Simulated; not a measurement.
# RuZr, r2SCAN: a self-consistent calculation at fixed positions

Program: an electronic-structure code (development build), plane waves with its own PAW datasets. The cell is strained, with displaced atoms. It was generated, and needn't be a real material.

## Input

Lengths are in Å, energies in eV and positions fractional. Keys for the starting density, mixing and convergence are left out.

```yaml
crystal:
  lattice:
    - [3.284167, -0.049631, -0.039091]
    - [-0.049631, 3.25281, -0.019473]
    - [-0.039091, -0.019473, 3.193844]
  atoms:
    - { symbol: Ru, position: [0.050936, 0.971422, 0.00531] }
    - { symbol: Zr, position: [0.464188, 0.520768, 0.517929] }
kpoints:
  mp_grid: { grid: [6, 6, 6], shift: [0.0, 0.5, 0.5] }
magnetization:
  spin_polarized: false
scf:
  occupations: { method: fermi_dirac }
  lower_state_search: "off"
hamiltonian:
  pseudopotentials: { kind: paw }
  xc: r2scan
basis:
  ecutwfc: 500
```

## Result

- Free energy: -10086.8477 eV per cell, -5043.4238 eV per atom (its zero depends on the PAW datasets)
- Energy extrapolated to zero smearing: -10086.8368 eV per cell
- Valence electrons: 28
- k-points at the start of the run: 108
- Spin: not polarised

Electrons near each atom are the smooth valence density's integral over a sphere (radii in Å: Ru 1.40, Zr 1.40). The spheres may overlap, only waves up to 11 Å⁻¹ are summed, and the values aren't ionic charges.

| Atom | Electrons |
|---|---|
| Ru 1 | 15.37 |
| Zr 2 | 10.28 |

Long-wave Fourier components of the smooth valence density, as the integral over the cell of the density times exp(-iG·r), in electrons:

| h k l | d, Å | Re | Im |
|---|---|---|---|
| 1 0 0 | 3.282 | 3.58 | -4.82 |
| 0 1 0 | 3.252 | 3.83 | 2.73 |
| 0 0 1 | 3.193 | 3.95 | 0.38 |
| 1 -1 0 | 2.346 | 10.3 | -2.07 |
| 1 0 -1 | 2.317 | 10.8 | -0.69 |
| 0 1 -1 | 2.293 | 10.9 | 1.43 |
| 1 1 0 | 2.275 | 10.9 | -0.61 |
| 0 1 1 | 2.264 | 10.7 | 0.07 |
| 1 0 1 | 2.261 | 10.4 | -1.98 |
| 1 -1 -1 | 1.898 | 2.09 | -3.59 |
| 1 -1 1 | 1.883 | 1.69 | -3.25 |
| 1 1 -1 | 1.876 | 2.34 | -1.10 |
| 1 1 1 | 1.831 | 2.15 | -0.79 |
| 2 0 0 | 1.641 | 4.83 | -1.47 |

This state isn't known to be the ground state.
